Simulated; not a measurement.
# Zn5As4, PBE: a self-consistent calculation at fixed positions

Program: an electronic-structure code (development build), plane waves with its own PAW datasets. The cell is a crystal's, with a point defect. It was generated, and needn't be a real material.

## Input

Lengths are in Å, energies in eV and positions fractional. Keys for the starting density, mixing and convergence are left out.

```yaml
crystal:
  lattice:
    - [5.790744, 0.039858, -0.027918]
    - [0.039858, 5.813157, 0.022614]
    - [-0.027918, 0.022614, 5.781922]
  atoms:
    - { symbol: Zn, position: [0.984046, 0.501743, 0.493504] }
    - { symbol: Zn, position: [0.973907, 0.483082, 0.006024] }
    - { symbol: Zn, position: [0.011231, 0.015906, 0.476584] }
    - { symbol: Zn, position: [0.49262, 0.008976, 0.984017] }
    - { symbol: Zn, position: [0.518429, 0.480928, 0.030846] }
    - { symbol: As, position: [0.262702, 0.245263, 0.249974] }
    - { symbol: As, position: [0.253765, 0.768314, 0.738279] }
    - { symbol: As, position: [0.767961, 0.746686, 0.258467] }
    - { symbol: As, position: [0.726714, 0.265773, 0.76319] }
kpoints:
  mp_grid: { grid: [3, 3, 3], shift: [0.5, 0.0, 0.0] }
magnetization:
  spin_polarized: false
scf:
  occupations: { method: fermi_dirac, width: 0.0672 }
  lower_state_search: "off"
hamiltonian:
  pseudopotentials: { kind: paw }
  xc: pbe
basis:
  ecutwfc: 420
```

## Result

- Free energy: -36018.3607 eV per cell, -4002.0401 eV per atom (its zero depends on the PAW datasets)
- Energy extrapolated to zero smearing: -36018.3271 eV per cell
- Valence electrons: 120
- k-points at the start of the run: 14
- Spin: not polarised

Electrons near each atom are the smooth valence density's integral over a sphere (radii in Å: Zn 1.40, As 1.40). The spheres may overlap, only waves up to 11 Å⁻¹ are summed, and the values aren't ionic charges.

| Atom | Electrons |
|---|---|
| Zn 1 | 11.34 |
| Zn 2 | 11.42 |
| Zn 3 | 11.30 |
| Zn 4 | 11.33 |
| Zn 5 | 11.46 |
| As 6 | 14.17 |
| As 7 | 13.96 |
| As 8 | 14.18 |
| As 9 | 14.18 |

Long-wave Fourier components of the smooth valence density, as its integral over the cell times exp(-iG·r), in electrons:

| h k l | d, Å | Re | Im |
|---|---|---|---|
| 0 1 0 | 5.813 | -10.3 | -3.97 |
| 1 0 0 | 5.790 | 8.72 | 2.61 |
| 0 0 1 | 5.782 | 9.96 | -3.45 |
| 1 1 0 | 4.131 | -9.48 | -4.36 |
| 0 1 1 | 4.115 | -9.73 | -2.12 |
| 1 0 -1 | 4.111 | -29.0 | 6.87 |
| 0 1 -1 | 4.083 | -9.08 | -6.62 |
| 1 -1 0 | 4.074 | -9.45 | -11.5 |
| 1 0 1 | 4.072 | -28.3 | -0.54 |
| 1 1 -1 | 3.363 | -9.98 | -39.6 |
| 1 1 1 | 3.359 | -5.66 | 39.7 |
| 1 -1 -1 | 3.350 | -10.4 | 42.8 |
| 1 -1 1 | 3.311 | -9.12 | -48.0 |
| 0 2 0 | 2.906 | 1.85 | 4.14 |

This state isn't known to be the ground state.
